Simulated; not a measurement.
# Be2Ge2, a composed functional: a self-consistent calculation at fixed positions

Program: an electronic-structure code (development build), plane waves with its own PAW datasets. The cell is a known structure type with other elements put in, then strained and with its atoms displaced. It was generated, and needn't be a real material.

## Input

Lengths are in Å, energies in eV and positions fractional. Keys for the starting density, mixing and convergence are left out.

```yaml
crystal:
  lattice:
    - [1.586092, 2.754478, 0.014052]
    - [-1.654999, 2.794261, -0.008648]
    - [0.036832, 0.005062, 5.117278]
  atoms:
    - { symbol: Be, position: [0.421259, 0.318007, 0.009291] }
    - { symbol: Be, position: [0.746168, 0.631777, 0.484124] }
    - { symbol: Ge, position: [0.329999, 0.302355, 0.416492] }
    - { symbol: Ge, position: [0.635812, 0.648036, 0.884787] }
kpoints:
  mp_grid: { grid: [6, 6, 4], shift: [0.5, 0.5, 0.5] }
magnetization:
  spin_polarized: false
scf:
  occupations: { method: fermi_dirac }
  lower_state_search: "off"
hamiltonian:
  pseudopotentials: { kind: paw }
  xc:
    exchange: { pbe: { weight: 1.0, kappa: 0.857, mu: 0.1151 } }
    correlation: lda
basis:
  ecutwfc: 420
```

## Result

- Free energy: -8735.0292 eV per cell, -2183.7573 eV per atom (its zero depends on the PAW datasets)
- Energy extrapolated to zero smearing: -8735.0002 eV per cell
- Valence electrons: 32
- k-points at the start of the run: 72
- Spin: not polarised

Electrons near each atom are the smooth valence density's integral over a sphere (radii in Å: Be 1.31, Ge 1.40). The spheres may overlap, only waves up to 11 Å⁻¹ are summed, and the values aren't ionic charges.

| Atom | Electrons |
|---|---|
| Be 1 | 3.55 |
| Be 2 | 3.88 |
| Ge 3 | 13.79 |
| Ge 4 | 13.67 |

Long-wave Fourier components of the smooth valence density, as its integral over the cell times exp(-iG·r), in electrons:

| h k l | d, Å | Re | Im |
|---|---|---|---|
| 0 0 1 | 5.117 | -1.45 | 1.72 |
| 0 1 0 | 2.828 | -9.29 | -1.44 |
| 1 1 0 | 2.774 | -8.62 | -2.05 |
| 1 0 0 | 2.768 | -11.0 | -0.80 |
| 0 0 2 | 2.558 | 6.43 | 16.4 |
| 0 1 -1 | 2.487 | 7.31 | 13.6 |
| 0 1 1 | 2.464 | -9.90 | 9.56 |
| 1 0 1 | 2.448 | -9.06 | 9.06 |
| 1 1 1 | 2.441 | 12.6 | -9.32 |
| 1 1 -1 | 2.436 | -4.61 | -12.8 |
| 1 0 -1 | 2.421 | 6.85 | 12.4 |
| 0 1 -2 | 1.908 | -1.98 | 3.56 |
| 1 0 2 | 1.891 | -2.26 | -9.84 |
| 0 1 2 | 1.887 | -1.53 | -8.69 |

This state isn't known to be the ground state.
